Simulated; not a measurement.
# Ge4Rh8, PBE: a self-consistent calculation at fixed positions

Program: an electronic-structure code (development build), plane waves with its own PAW datasets. The cell is a slab in vacuum. It was generated, and needn't be a real material.

## Input

Lengths are in Å, energies in eV and positions fractional. Keys for the starting density, mixing and convergence are left out.

```yaml
crystal:
  lattice:
    - [4.017625, 0.0, 0.0]
    - [-0.093635, -5.383126, 0.0]
    - [0.0, 0.0, 16.841625]
  atoms:
    - { symbol: Ge, position: [0.333199, 0.70514, 0.41425] }
    - { symbol: Ge, position: [0.783899, 0.289465, 0.324737] }
    - { symbol: Ge, position: [0.82265, 0.805691, 0.193405] }
    - { symbol: Ge, position: [0.30777, 0.18509, 0.117525] }
    - { symbol: Rh, position: [0.304377, 0.044815, 0.244063] }
    - { symbol: Rh, position: [0.754841, 0.008865, 0.056086] }
    - { symbol: Rh, position: [0.766041, 0.51749, 0.020773] }
    - { symbol: Rh, position: [0.264932, 0.545988, 0.281229] }
    - { symbol: Rh, position: [0.292887, 0.151995, 0.40526] }
    - { symbol: Rh, position: [0.764124, 0.878784, 0.333147] }
    - { symbol: Rh, position: [0.767732, 0.333835, 0.194707] }
    - { symbol: Rh, position: [0.255577, 0.669849, 0.117102] }
kpoints:
  mp_grid: { grid: [5, 4, 1], shift: [0.5, 0.0, 0.0] }
magnetization:
  spin_polarized: false
scf:
  occupations: { method: fermi_dirac }
  lower_state_search: "off"
hamiltonian:
  pseudopotentials: { kind: paw }
  xc: pbe
basis:
  ecutwfc: 420
```

## Result

- Free energy: -68400.4733 eV per cell, -5700.0394 eV per atom (its zero depends on the PAW datasets)
- Energy extrapolated to zero smearing: -68400.2543 eV per cell
- Valence electrons: 192
- k-points at the start of the run: 11
- Spin: not polarised

Electrons near each atom are the smooth valence density's integral over a sphere (radii in Å: Ge 1.40, Rh 1.40). The spheres may overlap, only waves up to 11 Å⁻¹ are summed, and the values aren't ionic charges.

| Atom | Electrons |
|---|---|
| Ge 1 | 13.05 |
| Ge 2 | 13.79 |
| Ge 3 | 13.57 |
| Ge 4 | 13.56 |
| Rh 5 | 16.73 |
| Rh 6 | 16.28 |
| Rh 7 | 15.94 |
| Rh 8 | 16.49 |
| Rh 9 | 16.25 |
| Rh 10 | 16.70 |
| Rh 11 | 16.73 |
| Rh 12 | 16.35 |

Long-wave Fourier components of the smooth valence density, as its integral over the cell times exp(-iG·r), in electrons:

| h k l | d, Å | Re | Im |
|---|---|---|---|
| 0 0 1 | 16.842 | 22.5 | -133 |
| 0 0 2 | 8.421 | -26.1 | -6.50 |
| 0 0 3 | 5.614 | 18.4 | -24.6 |
| 0 1 0 | 5.383 | 7.40 | -0.61 |
| 0 1 1 | 5.128 | -10.6 | -7.48 |
| 0 1 -1 | 5.128 | -5.36 | 9.15 |
| 0 1 2 | 4.536 | -3.08 | 8.56 |
| 0 1 -2 | 4.536 | -3.98 | 1.81 |
| 0 0 4 | 4.210 | -9.90 | -11.5 |
| 1 0 0 | 4.017 | -7.43 | 1.91 |
| 1 0 1 | 3.907 | 2.66 | 28.3 |
| 1 0 -1 | 3.907 | 10.4 | 20.5 |
| 0 1 3 | 3.885 | 1.71 | -8.88 |
| 0 1 -3 | 3.885 | -6.26 | 8.58 |

This state isn't known to be the ground state.
